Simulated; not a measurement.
# N2Eu2, r2SCAN +U: a self-consistent calculation at fixed positions

Program: an electronic-structure code (development build), plane waves with its own PAW datasets. The cell is a known structure type with other elements put in, at an estimated volume. It was generated, and needn't be a real material.

## Input

Lengths are in Å, energies in eV and positions fractional. Keys for the starting density, mixing and convergence are left out.

```yaml
crystal:
  lattice:
    - [0.0, 5.207046, 5.207046]
    - [2.603523, 0.0, 2.603523]
    - [2.603523, 2.603523, 0.0]
  atoms:
    - { symbol: "N", position: [0.0, 0.0, 0.0] }
    - { symbol: "N", position: [0.5, 0.0, 0.0] }
    - { symbol: Eu, position: [0.25, 0.5, 0.5], spin: 7.0 }
    - { symbol: Eu, position: [0.75, 0.5, 0.5], spin: 7.0 }
kpoints:
  mp_grid: { grid: [3, 6, 6], shift: [0.0, 0.0, 0.0] }
magnetization:
  spin_polarized: true
scf:
  occupations: { method: methfessel_paxton, width: 0.0261 }
hamiltonian:
  pseudopotentials: { kind: paw }
  xc: r2scan
  hubbard:
    projectors: all-electron-ortho-atomic
    sites: [{ species: Eu, l: f, u: 6.05, j: 0.45 }]
basis:
  ecutwfc: 500
```

## Result

- Free energy: -18332.8810 eV per cell, -4583.2203 eV per atom (its zero depends on the PAW datasets)
- Energy extrapolated to zero smearing: -18332.8810 eV per cell
- Valence electrons: 44
- k-points at the start of the run: 56 (the crystal's symmetry wasn't imposed)
- Spin: collinear
- Total spin moment of the cell: about 12.0 μB

Electrons near each atom are the smooth valence density's integral over a sphere (radii in Å: N 1.02, Eu 1.40). The spheres may overlap, only waves up to 11 Å⁻¹ are summed, and the values aren't ionic charges. The spin moments are the program's own, from other spheres that don't overlap.

| Atom | Electrons | Spin moment, μB |
|---|---|---|
| N 1 | 4.74 | -0.20 |
| N 2 | 4.74 | -0.20 |
| Eu 3 | 14.59 | 6.03 |
| Eu 4 | 14.59 | 6.03 |

Long-wave Fourier components of the smooth valence density, as its integral over the cell times exp(-iG·r), in electrons:

| h k l | d, Å | Re | Im |
|---|---|---|---|
| 0 1 0 | 3.006 | -12.0 | 0.00 |
| 2 0 0 | 3.006 | -12.0 | 0.00 |
| 2 1 1 | 3.006 | -12.0 | 0.00 |
| 0 0 1 | 3.006 | -12.0 | 0.00 |
| 0 1 1 | 2.603 | 22.7 | 0.00 |
| 2 0 1 | 2.603 | 22.7 | 0.00 |
| 2 1 0 | 2.603 | 22.7 | 0.00 |
| 2 2 1 | 1.841 | 13.3 | 0.00 |
| 2 -1 0 | 1.841 | 13.3 | 0.00 |
| 4 1 1 | 1.841 | 13.3 | 0.00 |
| 0 1 -1 | 1.841 | 13.3 | 0.00 |
| 2 0 -1 | 1.841 | 13.3 | 0.00 |
| 2 1 2 | 1.841 | 13.3 | 0.00 |
| 1 2 1 | 1.760 | 0.00 | -0.02 |

This state isn't known to be the ground state.
